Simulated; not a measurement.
# Te4K4Be2, PBE: a self-consistent calculation at fixed positions

Program: an electronic-structure code (development build), plane waves with its own PAW datasets. The cell is a known structure type with other elements put in, at an estimated volume. It was generated, and needn't be a real material.

## Input

Lengths are in Å, energies in eV and positions fractional. Keys for the starting density, mixing and convergence are left out.

```yaml
crystal:
  lattice:
    - [0.0, 0.0, 6.821125]
    - [7.421558, 0.0, 0.0]
    - [3.710779, 6.99927, -3.410562]
  atoms:
    - { symbol: Te, position: [0.8911, 0.31, 0.7822] }
    - { symbol: Te, position: [0.1089, 0.69, 0.2178] }
    - { symbol: Te, position: [0.6089, 0.0922, 0.2178] }
    - { symbol: Te, position: [0.3911, 0.9078, 0.7822] }
    - { symbol: K, position: [0.1445, 0.1835, 0.289] }
    - { symbol: K, position: [0.8555, 0.8165, 0.711] }
    - { symbol: K, position: [0.3555, 0.4725, 0.711] }
    - { symbol: K, position: [0.6445, 0.5275, 0.289] }
    - { symbol: Be, position: [0.25, 0.0, 0.0] }
    - { symbol: Be, position: [0.75, 0.0, 0.0] }
kpoints:
  mp_grid: { grid: [3, 3, 3], shift: [0.0, 0.0, 0.5] }
magnetization:
  spin_polarized: false
scf:
  occupations: { method: gaussian, width: 0.0182 }
  lower_state_search: "off"
hamiltonian:
  pseudopotentials: { kind: paw }
  xc: pbe
basis:
  ecutwfc: 420
```

## Result

- Free energy: -34263.7078 eV per cell, -3426.3708 eV per atom (its zero depends on the PAW datasets)
- Energy extrapolated to zero smearing: -34263.7078 eV per cell
- Valence electrons: 104
- k-points at the start of the run: 8
- Spin: not polarised

Electrons near each atom are the smooth valence density's integral over a sphere (radii in Å: Te 1.40, K 1.40, Be 1.31). The spheres may overlap, only waves up to 11 Å⁻¹ are summed, and the values aren't ionic charges.

| Atom | Electrons |
|---|---|
| Te 1 | 14.14 |
| Te 2 | 14.14 |
| Te 3 | 14.14 |
| Te 4 | 14.14 |
| K 5 | 7.83 |
| K 6 | 7.83 |
| K 7 | 7.83 |
| K 8 | 7.83 |
| Be 9 | 1.33 |
| Be 10 | 1.33 |

Long-wave Fourier components of the smooth valence density, as its integral over the cell times exp(-iG·r), in electrons:

| h k l | d, Å | Re | Im |
|---|---|---|---|
| 0 0 1 | 6.999 | 7.17 | 0.00 |
| 0 1 0 | 6.557 | 7.40 | 0.00 |
| 0 1 1 | 6.557 | 7.40 | 0.00 |
| 1 1 1 | 4.080 | 22.6 | 0.00 |
| 1 1 -1 | 4.080 | -22.6 | 0.00 |
| 1 -1 -2 | 4.080 | 22.6 | 0.00 |
| 1 -1 0 | 4.080 | -22.6 | 0.00 |
| 0 1 2 | 3.950 | 5.53 | 0.00 |
| 0 1 -1 | 3.950 | 5.53 | 0.00 |
| 0 2 1 | 3.711 | -48.1 | 0.00 |
| 0 0 2 | 3.500 | -57.9 | 0.00 |
| 2 0 -1 | 3.411 | 63.2 | 0.00 |
| 0 2 0 | 3.279 | -2.72 | 0.00 |
| 0 2 2 | 3.279 | -2.72 | 0.00 |

This state isn't known to be the ground state.
